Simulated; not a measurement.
# Bi4O5, PBE: a self-consistent calculation at fixed positions

Program: an electronic-structure code (development build), plane waves with its own PAW datasets. The cell is a crystal's, with a point defect. It was generated, and needn't be a real material.

## Input

Lengths are in Å, energies in eV and positions fractional. Keys for the starting density, mixing and convergence are left out.

```yaml
crystal:
  lattice:
    - [5.596384, -0.124612, -0.027434]
    - [-0.124612, 5.588884, 0.023555]
    - [-0.027434, 0.023555, 5.266154]
  atoms:
    - { symbol: Bi, position: [0.509184, 0.530202, 0.472695] }
    - { symbol: Bi, position: [0.489282, 0.003156, 0.020449] }
    - { symbol: Bi, position: [0.014916, 0.025703, 0.446512] }
    - { symbol: Bi, position: [0.011227, 0.533855, 0.075452] }
    - { symbol: O, position: [0.223693, 0.745408, 0.746685] }
    - { symbol: O, position: [0.78865, 0.257681, 0.731937] }
    - { symbol: O, position: [0.271146, 0.252569, 0.821399] }
    - { symbol: O, position: [0.74711, 0.27063, 0.276869] }
    - { symbol: O, position: [0.766276, 0.757303, 0.258071] }
kpoints:
  mp_grid: { grid: [3, 3, 4], shift: [0.0, 0.0, 0.0] }
magnetization:
  spin_polarized: false
scf:
  occupations: { method: fermi_dirac }
  lower_state_search: "off"
hamiltonian:
  pseudopotentials: { kind: paw }
  xc: pbe
basis:
  ecutwfc: 420
```

## Result

- Free energy: -52416.6390 eV per cell, -5824.0710 eV per atom (its zero depends on the PAW datasets)
- Energy extrapolated to zero smearing: -52416.5986 eV per cell
- Valence electrons: 90
- k-points at the start of the run: 19
- Spin: not polarised

Electrons near each atom are the smooth valence density's integral over a sphere (radii in Å: Bi 1.40, O 0.95). The spheres may overlap, only waves up to 11 Å⁻¹ are summed, and the values aren't ionic charges.

| Atom | Electrons |
|---|---|
| Bi 1 | 12.67 |
| Bi 2 | 12.69 |
| Bi 3 | 12.67 |
| Bi 4 | 12.73 |
| O 5 | 5.52 |
| O 6 | 5.45 |
| O 7 | 5.55 |
| O 8 | 5.67 |
| O 9 | 5.73 |

Long-wave Fourier components of the smooth valence density, as its integral over the cell times exp(-iG·r), in electrons:

| h k l | d, Å | Re | Im |
|---|---|---|---|
| 1 0 0 | 5.592 | 1.95 | 3.26 |
| 0 1 0 | 5.585 | -0.70 | -3.04 |
| 0 0 1 | 5.266 | -0.06 | -7.46 |
| 1 -1 0 | 4.042 | -5.08 | -1.60 |
| 1 1 0 | 3.866 | 4.69 | -2.11 |
| 1 0 -1 | 3.853 | -15.1 | -1.01 |
| 0 1 1 | 3.847 | 7.07 | 1.61 |
| 0 1 -1 | 3.815 | -3.73 | -1.37 |
| 1 0 1 | 3.815 | 13.0 | -8.33 |
| 1 -1 -1 | 3.227 | -27.8 | 0.82 |
| 1 -1 1 | 3.186 | -29.3 | -7.83 |
| 1 1 -1 | 3.118 | -33.4 | 0.51 |
| 1 1 1 | 3.115 | -33.4 | 11.5 |
| 2 0 0 | 2.796 | 8.17 | 0.14 |

This state isn't known to be the ground state.
